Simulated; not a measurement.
# Ca2H2Br2, HSE06: a self-consistent calculation at fixed positions

Program: an electronic-structure code (development build), plane waves with its own PAW datasets. The cell matches entry 9009166 of the Crystallography Open Database, at 0.975 times its volume per atom.

## Input

Lengths are in Å, energies in eV and positions fractional. Keys for the starting density, mixing and convergence are left out.

```yaml
crystal:
  lattice:
    - [3.8254691, 0.0, 0.0]
    - [0.0, 3.8254691, 0.0]
    - [0.0, 0.0, 7.84429394]
  atoms:
    - { symbol: Ca, position: [0.0, 0.5, 0.14] }
    - { symbol: Ca, position: [0.5, 0.0, 0.86] }
    - { symbol: H, position: [0.0, 0.0, 0.0] }
    - { symbol: H, position: [0.5, 0.5, 0.0] }
    - { symbol: Br, position: [0.0, 0.5, 0.67] }
    - { symbol: Br, position: [0.5, 0.0, 0.33] }
kpoints:
  mp_grid: { grid: [2, 2, 1], shift: [0, 0, 0] }
magnetization:
  spin_polarized: false
scf:
  occupations: { method: fermi_dirac }
hamiltonian:
  pseudopotentials: { kind: paw }
  xc: hse06
basis:
  ecutwfc: 420
```

## Result

The hybrid ran on the mesh above. Its free energy and density were then corrected to a 5×5×3 mesh, by adding the change that a PBE run showed between the two meshes.

- Free energy: -9245.4375 eV per cell, -1540.9063 eV per atom (its zero depends on the PAW datasets)
- Valence electrons: 36
- k-points at the start of the run: 3
- Spin: not polarised

Electrons near each atom are the smooth valence density's integral over a sphere (radii in Å: Ca 1.40, H 0.66, Br 1.40). The spheres may overlap, only waves up to 11 Å⁻¹ are summed, and the values aren't ionic charges.

| Atom | Electrons |
|---|---|
| Ca 1 | 8.44 |
| Ca 2 | 8.44 |
| H 3 | 0.71 |
| H 4 | 0.71 |
| Br 5 | 6.12 |
| Br 6 | 6.12 |

Long-wave Fourier components of the smooth valence density, as its integral over the cell times exp(-iG·r), in electrons:

| h k l | d, Å | Re | Im |
|---|---|---|---|
| 0 0 1 | 7.844 | 7.31 | 0.00 |
| 0 0 2 | 3.922 | -5.18 | 0.00 |
| 0 1 1 | 3.438 | 0.00 | 3.15 |
| 0 1 -1 | 3.438 | 0.00 | -3.15 |
| 1 0 1 | 3.438 | 0.00 | -3.15 |
| 1 0 -1 | 3.438 | 0.00 | 3.15 |
| 0 1 2 | 2.739 | 0.00 | 14.2 |
| 0 1 -2 | 2.739 | 0.00 | -14.2 |
| 1 0 2 | 2.739 | 0.00 | -14.2 |
| 1 0 -2 | 2.739 | 0.00 | 14.2 |
| 1 1 0 | 2.705 | -13.2 | 0.00 |
| 1 -1 0 | 2.705 | -13.2 | 0.00 |
| 0 0 3 | 2.615 | -3.12 | 0.00 |
| 1 1 1 | 2.557 | -2.87 | 0.00 |

This state isn't known to be the ground state.
